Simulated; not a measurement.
# BeK4As2, r2SCAN: a self-consistent calculation at fixed positions

Program: an electronic-structure code (development build), plane waves with its own PAW datasets. The cell is strained, with displaced atoms. It was generated, and needn't be a real material.

## Input

Lengths are in Å, energies in eV and positions fractional. Keys for the starting density, mixing and convergence are left out.

```yaml
crystal:
  lattice:
    - [2.940322, 5.168369, 0.074502]
    - [-2.818675, 5.098136, -0.061396]
    - [0.165186, -3.41071, 8.54983]
  atoms:
    - { symbol: Be, position: [0.926969, 0.046873, 0.983403] }
    - { symbol: K, position: [0.375793, 0.36493, 0.13819] }
    - { symbol: K, position: [0.586436, 0.630335, 0.844084] }
    - { symbol: As, position: [0.070172, 0.048182, 0.230786] }
    - { symbol: As, position: [0.98876, 0.89683, 0.753541] }
    - { symbol: K, position: [0.166473, 0.302373, 0.64567] }
    - { symbol: K, position: [0.765296, 0.782101, 0.371698] }
kpoints:
  mp_grid: { grid: [4, 4, 2], shift: [0.5, 0.5, 0.5] }
magnetization:
  spin_polarized: false
scf:
  occupations: { method: fermi_dirac }
  lower_state_search: "off"
hamiltonian:
  pseudopotentials: { kind: paw }
  xc: r2scan
basis:
  ecutwfc: 500
```

## Result

- Free energy: -15995.4848 eV per cell, -2285.0693 eV per atom (its zero depends on the PAW datasets)
- Energy extrapolated to zero smearing: -15995.4844 eV per cell
- Valence electrons: 68
- k-points at the start of the run: 16
- Spin: not polarised

Electrons near each atom are the smooth valence density's integral over a sphere (radii in Å: Be 1.31, K 1.40, As 1.40). The spheres may overlap, only waves up to 11 Å⁻¹ are summed, and the values aren't ionic charges.

| Atom | Electrons |
|---|---|
| Be 1 | 1.92 |
| K 2 | 7.83 |
| K 3 | 7.84 |
| As 4 | 14.03 |
| As 5 | 14.17 |
| K 6 | 7.85 |
| K 7 | 7.82 |

Long-wave Fourier components of the smooth valence density, as its integral over the cell times exp(-iG·r), in electrons:

| h k l | d, Å | Re | Im |
|---|---|---|---|
| 0 0 1 | 8.547 | 2.97 | 1.35 |
| 1 1 -1 | 5.031 | 15.9 | -1.90 |
| 1 0 0 | 5.015 | 19.4 | -4.46 |
| 0 1 0 | 4.841 | 13.9 | 3.70 |
| 1 1 0 | 4.767 | 8.17 | 0.77 |
| 0 1 -1 | 4.696 | 7.33 | 3.09 |
| 1 0 -1 | 4.647 | -2.69 | -4.86 |
| 0 0 2 | 4.274 | -28.9 | -2.40 |
| 1 0 1 | 4.062 | -9.05 | -0.01 |
| 1 1 -2 | 4.003 | -21.8 | 1.62 |
| 0 1 1 | 3.852 | -11.1 | -5.97 |
| 0 1 -2 | 3.642 | 4.19 | -4.51 |
| 1 1 1 | 3.631 | 6.00 | 0.54 |
| 1 0 -2 | 3.531 | -0.01 | 9.16 |

This state isn't known to be the ground state.
